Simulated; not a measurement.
# Co2O4, B3LYP: a self-consistent calculation at fixed positions

Program: an electronic-structure code (development build), plane waves with its own PAW datasets. The cell is a known structure type with other elements put in, at an estimated volume. It was generated, and needn't be a real material.

## Input

Lengths are in Å, energies in eV and positions fractional. Keys for the starting density, mixing and convergence are left out.

```yaml
crystal:
  lattice:
    - [0.0, 3.607507, 0.0]
    - [3.607507, 0.0, 0.0]
    - [1.803754, 1.803754, -4.536595]
  atoms:
    - { symbol: Co, position: [0.0, 0.0, 0.0], spin: 3.0 }
    - { symbol: Co, position: [0.75, 0.25, 0.5], spin: 3.0 }
    - { symbol: O, position: [0.21017, 0.21017, 0.57966] }
    - { symbol: O, position: [0.96017, 0.46017, 0.07966] }
    - { symbol: O, position: [0.53983, 0.03983, 0.92034] }
    - { symbol: O, position: [0.78983, 0.78983, 0.42034] }
kpoints:
  mp_grid: { grid: [5, 5, 4], shift: [0, 0, 0] }
magnetization:
  spin_polarized: true
scf:
  occupations: { method: fermi_dirac }
hamiltonian:
  pseudopotentials: { kind: paw }
  xc: b3lyp
basis:
  ecutwfc: 420
```

## Result

- Free energy: -12535.5034 eV per cell, -2089.2506 eV per atom (its zero depends on the PAW datasets)
- Energy extrapolated to zero smearing: -12535.5022 eV per cell
- Valence electrons: 58
- k-points at the start of the run: 33
- Spin: collinear
- Total spin moment of the cell: about 2.0 μB

Electrons near each atom are the smooth valence density's integral over a sphere (radii in Å: Co 1.39, O 0.95). The spheres may overlap, only waves up to 11 Å⁻¹ are summed, and the values aren't ionic charges. The spin moments are the program's own, from other spheres that don't overlap.

| Atom | Electrons | Spin moment, μB |
|---|---|---|
| Co 1 | 18.16 | 0.57 |
| Co 2 | 18.16 | 0.57 |
| O 3 | 5.69 | 0.19 |
| O 4 | 5.69 | 0.19 |
| O 5 | 5.69 | 0.19 |
| O 6 | 5.69 | 0.19 |

Long-wave Fourier components of the smooth valence density, as the integral over the cell of the density times exp(-iG·r), in electrons:

| h k l | d, Å | Re | Im |
|---|---|---|---|
| 0 1 0 | 3.352 | 15.3 | -15.3 |
| 0 1 1 | 3.352 | 15.3 | 15.3 |
| 1 0 0 | 3.352 | 15.3 | 15.3 |
| 1 0 1 | 3.352 | 15.3 | -15.3 |
| 0 1 2 | 2.318 | 5.67 | -5.67 |
| 0 1 -1 | 2.318 | 5.67 | 5.67 |
| 1 0 2 | 2.318 | 5.67 | 5.67 |
| 1 0 -1 | 2.318 | 5.67 | -5.67 |
| 0 0 2 | 2.268 | 28.4 | 0.00 |
| 1 1 0 | 2.224 | 8.65 | 0.00 |
| 1 1 2 | 2.224 | 8.65 | 0.00 |
| 1 -1 1 | 2.224 | 8.65 | 0.00 |
| 1 -1 -1 | 2.224 | 8.65 | 0.00 |
| 0 2 1 | 1.804 | 27.6 | 0.00 |

This state isn't known to be the ground state. A hybrid can settle in a wrong state on a partly filled d or f shell, so these values are doubtful.
